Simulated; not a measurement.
# In2Ca4Al2, a composed functional: a self-consistent calculation at fixed positions

Program: an electronic-structure code (development build), plane waves with its own PAW datasets. The cell is a known structure type with other elements put in, at an estimated volume, with no exact symmetry. It was generated, and needn't be a real material.

## Input

Lengths are in Å, energies in eV and positions fractional. Keys for the starting density, mixing and convergence are left out.

```yaml
crystal:
  lattice:
    - [3.72393384, 0.02168197, 0.06961706]
    - [1.79995202, -10.44587273, 0.1863003]
    - [-0.09794031, 0.07451646, -5.13518867]
  atoms:
    - { symbol: In, position: [0.021117, 0.92185, 0.744502] }
    - { symbol: In, position: [0.97425, 0.087632, 0.243192] }
    - { symbol: Ca, position: [0.219017, 0.561766, 0.739923] }
    - { symbol: Ca, position: [0.761145, 0.434612, 0.244487] }
    - { symbol: Al, position: [0.812711, 0.395422, 0.761624] }
    - { symbol: Al, position: [0.200822, 0.598709, 0.250964] }
    - { symbol: Ca, position: [0.386008, 0.239393, 0.750497] }
    - { symbol: Ca, position: [0.627177, 0.758231, 0.249197] }
kpoints:
  mp_grid: { grid: [5, 2, 4], shift: [0.0, 0.0, 0.0] }
magnetization:
  spin_polarized: false
scf:
  occupations: { method: cold, width: 0.0123 }
  lower_state_search: "off"
hamiltonian:
  pseudopotentials: { kind: paw }
  xc: { exchange: { pbe: 0.68, rpbe: 0.32 }, correlation: lyp }
basis:
  ecutwfc: 420
```

## Result

- Free energy: -19542.6096 eV per cell, -2442.8262 eV per atom (its zero depends on the PAW datasets)
- Energy extrapolated to zero smearing: -19542.6096 eV per cell
- Valence electrons: 72
- k-points at the start of the run: 22
- Spin: not polarised

Electrons near each atom are the smooth valence density's integral over a sphere (radii in Å: In 1.40, Ca 1.40, Al 1.40). The spheres may overlap, only waves up to 11 Å⁻¹ are summed, and the values aren't ionic charges.

| Atom | Electrons |
|---|---|
| In 1 | 11.40 |
| In 2 | 11.40 |
| Ca 3 | 8.90 |
| Ca 4 | 8.92 |
| Al 5 | 2.55 |
| Al 6 | 2.55 |
| Ca 7 | 8.70 |
| Ca 8 | 8.67 |

Long-wave Fourier components of the smooth valence density, as its integral over the cell times exp(-iG·r), in electrons:

| h k l | d, Å | Re | Im |
|---|---|---|---|
| 0 1 0 | 10.453 | 0.81 | -0.91 |
| 0 2 0 | 5.226 | 7.27 | -0.58 |
| 0 0 1 | 5.131 | 0.05 | -0.01 |
| 0 1 -1 | 4.660 | -0.89 | -1.18 |
| 0 1 1 | 4.553 | 1.18 | -0.36 |
| 0 2 -1 | 3.716 | 6.41 | -1.08 |
| 1 0 0 | 3.672 | 10.7 | 0.71 |
| 1 1 0 | 3.656 | 11.1 | 0.30 |
| 0 2 1 | 3.609 | -6.52 | 1.01 |
| 0 3 0 | 3.484 | -6.06 | -0.18 |
| 1 -1 0 | 3.300 | 13.1 | -0.02 |
| 1 2 0 | 3.266 | 9.13 | -1.26 |
| 1 1 -1 | 3.039 | 23.3 | -0.33 |
| 1 0 -1 | 3.033 | -20.2 | 0.24 |

This state isn't known to be the ground state.
